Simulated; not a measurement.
# Tm2Co4, a composed functional: a self-consistent calculation at fixed positions

Program: an electronic-structure code (development build), plane waves with its own PAW datasets. The cell is strained, with displaced atoms. It was generated, and needn't be a real material.

## Input

Lengths are in Å, energies in eV and positions fractional. Keys for the starting density, mixing and convergence are left out.

```yaml
crystal:
  lattice:
    - [0.051532, 3.625534, 3.506878]
    - [3.525675, 0.088514, 3.469896]
    - [3.627436, 3.690312, -0.013246]
  atoms:
    - { symbol: Tm, position: [0.004364, 0.995836, 0.010416] }
    - { symbol: Tm, position: [0.245487, 0.237046, 0.285188] }
    - { symbol: Co, position: [0.661747, 0.631602, 0.620547] }
    - { symbol: Co, position: [0.123766, 0.625795, 0.654846] }
    - { symbol: Co, position: [0.632423, 0.684357, 0.097186] }
    - { symbol: Co, position: [0.579096, 0.076572, 0.660835] }
kpoints:
  mp_grid: { grid: [5, 5, 4], shift: [0.5, 0.0, 0.5] }
magnetization:
  spin_polarized: false
scf:
  occupations: { method: fermi_dirac, width: 0.0119 }
  lower_state_search: "off"
hamiltonian:
  pseudopotentials: { kind: paw }
  xc: { exchange: { b88: 0.12, pbe: 0.88 }, correlation: pbe }
basis:
  ecutwfc: 420
```

## Result

- Free energy: -46337.8914 eV per cell, -7722.9819 eV per atom (its zero depends on the PAW datasets)
- Energy extrapolated to zero smearing: -46337.8788 eV per cell
- Valence electrons: 114
- k-points at the start of the run: 50
- Spin: not polarised

Electrons near each atom are the smooth valence density's integral over a sphere (radii in Å: Tm 1.40, Co 1.39). The spheres may overlap, only waves up to 11 Å⁻¹ are summed, and the values aren't ionic charges.

| Atom | Electrons |
|---|---|
| Tm 1 | 21.15 |
| Tm 2 | 21.12 |
| Co 3 | 16.94 |
| Co 4 | 16.79 |
| Co 5 | 16.95 |
| Co 6 | 17.17 |

Long-wave Fourier components of the smooth valence density, as its integral over the cell times exp(-iG·r), in electrons:

| h k l | d, Å | Re | Im |
|---|---|---|---|
| 0 0 1 | 4.169 | -0.07 | 6.57 |
| 1 1 1 | 4.148 | 2.72 | -4.21 |
| 1 0 0 | 4.072 | -0.75 | 0.73 |
| 0 1 0 | 4.015 | 6.92 | 9.46 |
| 1 0 1 | 3.611 | -0.94 | 1.71 |
| 0 1 1 | 3.548 | -1.01 | 1.66 |
| 1 1 0 | 3.495 | -16.7 | -2.54 |
| 1 1 2 | 2.587 | 27.1 | -5.83 |
| 2 1 1 | 2.520 | 26.6 | 8.40 |
| 1 0 -1 | 2.508 | 26.2 | 6.97 |
| 0 1 -1 | 2.502 | 30.3 | 6.88 |
| 1 -1 0 | 2.478 | 26.9 | 0.06 |
| 1 2 1 | 2.472 | 28.3 | -13.4 |
| 2 1 2 | 2.195 | 13.1 | -37.7 |

This state isn't known to be the ground state.
